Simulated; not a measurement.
# As2La2Ti2O, a composed functional: a self-consistent calculation at fixed positions

Program: an electronic-structure code (development build), plane waves with its own PAW datasets. The cell is a known structure type with other elements put in, at an estimated volume. It was generated, and needn't be a real material.

## Input

Lengths are in Å, energies in eV and positions fractional. Keys for the starting density, mixing and convergence are left out.

```yaml
crystal:
  lattice:
    - [0.0, 4.228192, 0.0]
    - [4.228192, 0.0, 0.0]
    - [2.114096, 2.114096, -8.42967]
  atoms:
    - { symbol: As, position: [0.12149, 0.12149, 0.75702] }
    - { symbol: As, position: [0.87851, 0.87851, 0.24298] }
    - { symbol: La, position: [0.3188, 0.3188, 0.3624] }
    - { symbol: La, position: [0.6812, 0.6812, 0.6376] }
    - { symbol: Ti, position: [0.5, 0.0, 0.0] }
    - { symbol: Ti, position: [0.0, 0.5, 0.0] }
    - { symbol: O, position: [0.5, 0.5, 0.0] }
kpoints:
  mp_grid: { grid: [5, 5, 2], shift: [0.5, 0.5, 0.0] }
magnetization:
  spin_polarized: false
scf:
  occupations: { method: fermi_dirac }
  lower_state_search: "off"
hamiltonian:
  pseudopotentials: { kind: paw }
  xc: { exchange: { b88: 0.17, rpbe: 0.83 }, correlation: lda }
basis:
  ecutwfc: 420
```

## Result

- Free energy: -28092.7732 eV per cell, -4013.2533 eV per atom (its zero depends on the PAW datasets)
- Energy extrapolated to zero smearing: -28092.6520 eV per cell
- Valence electrons: 82
- k-points at the start of the run: 18
- Spin: not polarised

Electrons near each atom are the smooth valence density's integral over a sphere (radii in Å: As 1.40, La 1.40, Ti 1.40, O 0.95). The spheres may overlap, only waves up to 11 Å⁻¹ are summed, and the values aren't ionic charges.

| Atom | Electrons |
|---|---|
| As 1 | 14.20 |
| As 2 | 14.20 |
| La 3 | 8.27 |
| La 4 | 8.27 |
| Ti 5 | 10.88 |
| Ti 6 | 10.88 |
| O 7 | 5.74 |

Long-wave Fourier components of the smooth valence density, as its integral over the cell times exp(-iG·r), in electrons:

| h k l | d, Å | Re | Im |
|---|---|---|---|
| 0 0 1 | 8.430 | 16.9 | 0.00 |
| 0 0 2 | 4.215 | -2.82 | 0.00 |
| 0 1 0 | 4.101 | 7.13 | 0.00 |
| 0 1 1 | 4.101 | 7.13 | 0.00 |
| 1 0 0 | 4.101 | 7.13 | 0.00 |
| 1 0 1 | 4.101 | 7.13 | 0.00 |
| 0 1 2 | 3.379 | -9.80 | 0.00 |
| 0 1 -1 | 3.379 | -9.80 | 0.00 |
| 1 0 2 | 3.379 | -9.80 | 0.00 |
| 1 0 -1 | 3.379 | -9.80 | 0.00 |
| 1 1 1 | 2.990 | 18.0 | 0.00 |
| 1 -1 0 | 2.990 | 18.0 | 0.00 |
| 1 1 0 | 2.818 | -13.3 | 0.00 |
| 1 1 2 | 2.818 | -13.3 | 0.00 |

This state isn't known to be the ground state.
